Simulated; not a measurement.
# Na2B2Pt, r2SCAN: a self-consistent calculation at fixed positions

Program: an electronic-structure code (development build), plane waves with its own PAW datasets. The cell is a known structure type with other elements put in, then strained and with its atoms displaced. It was generated, and needn't be a real material.

## Input

Lengths are in Å, energies in eV and positions fractional. Keys for the starting density, mixing and convergence are left out.

```yaml
crystal:
  lattice:
    - [-0.108424, 3.082469, 0.013445]
    - [4.638166, -0.159386, -0.069021]
    - [2.337038, 1.440876, -4.911445]
  atoms:
    - { symbol: Na, position: [0.330546, 0.327816, 0.36627] }
    - { symbol: Na, position: [0.678332, 0.69385, 0.656474] }
    - { symbol: B, position: [0.365357, 0.872392, 0.270018] }
    - { symbol: B, position: [0.622674, 0.133182, 0.744655] }
    - { symbol: Pt, position: [0.969025, 0.998032, 0.992281] }
kpoints:
  mp_grid: { grid: [6, 4, 4], shift: [0.0, 0.5, 0.5] }
magnetization:
  spin_polarized: false
scf:
  occupations: { method: fermi_dirac, width: 0.0258 }
  lower_state_search: "off"
hamiltonian:
  pseudopotentials: { kind: paw }
  xc: r2scan
basis:
  ecutwfc: 500
```

## Result

- Free energy: -15823.5005 eV per cell, -3164.7001 eV per atom (its zero depends on the PAW datasets)
- Energy extrapolated to zero smearing: -15823.4993 eV per cell
- Valence electrons: 42
- k-points at the start of the run: 48
- Spin: not polarised

Electrons near each atom are the smooth valence density's integral over a sphere (radii in Å: Na 1.40, B 1.15, Pt 1.40). The spheres may overlap, only waves up to 11 Å⁻¹ are summed, and the values aren't ionic charges.

| Atom | Electrons |
|---|---|
| Na 1 | 8.62 |
| Na 2 | 8.61 |
| B 3 | 2.88 |
| B 4 | 3.18 |
| Pt 5 | 17.69 |

Long-wave Fourier components of the smooth valence density, as its integral over the cell times exp(-iG·r), in electrons:

| h k l | d, Å | Re | Im |
|---|---|---|---|
| 0 0 1 | 4.882 | 4.71 | 1.44 |
| 0 1 1 | 4.230 | 9.47 | 1.65 |
| 0 1 0 | 4.136 | 10.3 | 0.55 |
| 1 0 0 | 2.941 | 2.64 | 2.21 |
| 1 0 1 | 2.929 | 3.14 | 3.19 |
| 0 1 2 | 2.700 | 20.0 | -1.32 |
| 1 -1 0 | 2.648 | 19.8 | 2.15 |
| 0 1 -1 | 2.626 | 19.8 | -0.40 |
| 1 1 1 | 2.484 | 18.7 | 0.26 |
| 0 0 2 | 2.441 | 3.96 | 1.43 |
| 1 -1 -1 | 2.350 | 1.60 | 0.47 |
| 0 2 1 | 2.314 | 20.9 | -1.97 |
| 1 -1 1 | 2.306 | 0.23 | 2.12 |
| 1 0 -1 | 2.244 | 19.9 | 1.79 |

This state isn't known to be the ground state.
